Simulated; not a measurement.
# Lu2ClP, a composed functional: a self-consistent calculation at fixed positions

Program: an electronic-structure code (development build), plane waves with its own PAW datasets. The cell is a known structure type with other elements put in, then strained and with its atoms displaced. It was generated, and needn't be a real material.

## Input

Lengths are in Å, energies in eV and positions fractional. Keys for the starting density, mixing and convergence are left out.

```yaml
crystal:
  lattice:
    - [3.991537, 0.048788, -0.021999]
    - [-1.953517, 3.554101, 0.090889]
    - [-2.019439, 1.326751, 7.09064]
  atoms:
    - { symbol: Lu, position: [0.228676, 0.772634, 0.685712] }
    - { symbol: Lu, position: [0.771183, 0.236058, 0.307464] }
    - { symbol: Cl, position: [0.998015, 0.998608, 0.001198] }
    - { symbol: P, position: [0.504937, 0.495, 0.494989] }
kpoints:
  mp_grid: { grid: [5, 5, 3], shift: [0.5, 0.5, 0.0] }
magnetization:
  spin_polarized: false
scf:
  occupations: { method: fermi_dirac }
  lower_state_search: "off"
hamiltonian:
  pseudopotentials: { kind: paw }
  xc: { exchange: rpbe, correlation: lyp }
basis:
  ecutwfc: 420
```

## Result

- Free energy: -31316.7605 eV per cell, -7829.1901 eV per atom (its zero depends on the PAW datasets)
- Energy extrapolated to zero smearing: -31316.7307 eV per cell
- Valence electrons: 62
- k-points at the start of the run: 38
- Spin: not polarised

Electrons near each atom are the smooth valence density's integral over a sphere (radii in Å: Lu 1.40, Cl 1.28, P 1.39). The spheres may overlap, only waves up to 11 Å⁻¹ are summed, and the values aren't ionic charges.

| Atom | Electrons |
|---|---|
| Lu 1 | 22.88 |
| Lu 2 | 22.89 |
| Cl 3 | 6.21 |
| P 4 | 4.84 |

Long-wave Fourier components of the smooth valence density, as its integral over the cell times exp(-iG·r), in electrons:

| h k l | d, Å | Re | Im |
|---|---|---|---|
| 0 0 1 | 7.047 | -15.4 | -0.55 |
| 0 0 2 | 3.524 | -20.0 | -1.06 |
| 0 1 0 | 3.499 | 6.10 | -0.16 |
| 1 0 0 | 3.480 | 6.75 | 0.14 |
| 0 1 1 | 3.434 | -29.0 | 0.37 |
| 1 -1 -1 | 3.421 | 6.73 | 0.30 |
| 1 0 -1 | 3.329 | -28.8 | 0.67 |
| 1 -1 0 | 3.248 | -28.6 | -1.09 |
| 1 0 1 | 2.947 | 34.7 | 0.66 |
| 1 -1 -2 | 2.931 | 34.5 | -0.60 |
| 0 1 -1 | 2.901 | 34.5 | -1.38 |
| 0 1 2 | 2.793 | 21.6 | 0.13 |
| 1 0 -2 | 2.690 | 20.6 | -0.59 |
| 1 -1 1 | 2.632 | 20.2 | 0.96 |

This state isn't known to be the ground state.
